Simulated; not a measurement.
# SnLuPd2, PBE: a self-consistent calculation at fixed positions

Program: an electronic-structure code (development build), plane waves with its own PAW datasets. The cell is strained, with displaced atoms. It was generated, and needn't be a real material.

## Input

Lengths are in Å, energies in eV and positions fractional. Keys for the starting density, mixing and convergence are left out.

```yaml
crystal:
  lattice:
    - [-0.009266, 3.385094, 3.360429]
    - [3.312731, 0.001444, 3.349719]
    - [3.248566, 3.310219, 0.065608]
  atoms:
    - { symbol: Sn, position: [0.496525, 0.507454, 0.526573] }
    - { symbol: Lu, position: [0.994036, 0.005473, 0.023832] }
    - { symbol: Pd, position: [0.265944, 0.250619, 0.257093] }
    - { symbol: Pd, position: [0.72, 0.811441, 0.688009] }
kpoints:
  mp_grid: { grid: [5, 5, 5], shift: [0.5, 0.0, 0.5] }
magnetization:
  spin_polarized: false
scf:
  occupations: { method: fermi_dirac }
  lower_state_search: "off"
hamiltonian:
  pseudopotentials: { kind: paw }
  xc: pbe
basis:
  ecutwfc: 420
```

## Result

- Free energy: -34705.3114 eV per cell, -8676.3279 eV per atom (its zero depends on the PAW datasets)
- Energy extrapolated to zero smearing: -34705.2812 eV per cell
- Valence electrons: 75
- k-points at the start of the run: 63
- Spin: not polarised

Electrons near each atom are the smooth valence density's integral over a sphere (radii in Å: Sn 1.40, Lu 1.40, Pd 1.40). The spheres may overlap, only waves up to 11 Å⁻¹ are summed, and the values aren't ionic charges.

| Atom | Electrons |
|---|---|
| Sn 1 | 12.38 |
| Lu 2 | 23.08 |
| Pd 3 | 17.41 |
| Pd 4 | 17.49 |

Long-wave Fourier components of the smooth valence density, as its integral over the cell times exp(-iG·r), in electrons:

| h k l | d, Å | Re | Im |
|---|---|---|---|
| 1 0 0 | 3.866 | 5.69 | 0.33 |
| 1 1 1 | 3.853 | 14.3 | -0.87 |
| 0 1 0 | 3.851 | 14.8 | -1.22 |
| 0 0 1 | 3.752 | 3.76 | -2.30 |
| 1 0 1 | 3.346 | 3.87 | -8.46 |
| 1 1 0 | 3.321 | 2.18 | 3.64 |
| 0 1 1 | 3.284 | 1.38 | -4.64 |
| 2 1 1 | 2.385 | 38.7 | -1.51 |
| 1 -1 0 | 2.370 | 38.0 | 5.65 |
| 1 2 1 | 2.355 | 38.6 | -7.30 |
| 0 1 -1 | 2.330 | 36.1 | -3.60 |
| 1 1 2 | 2.318 | 35.9 | -3.13 |
| 1 0 -1 | 2.316 | 38.0 | 1.51 |
| 2 0 1 | 2.035 | 14.6 | 1.60 |

This state isn't known to be the ground state.
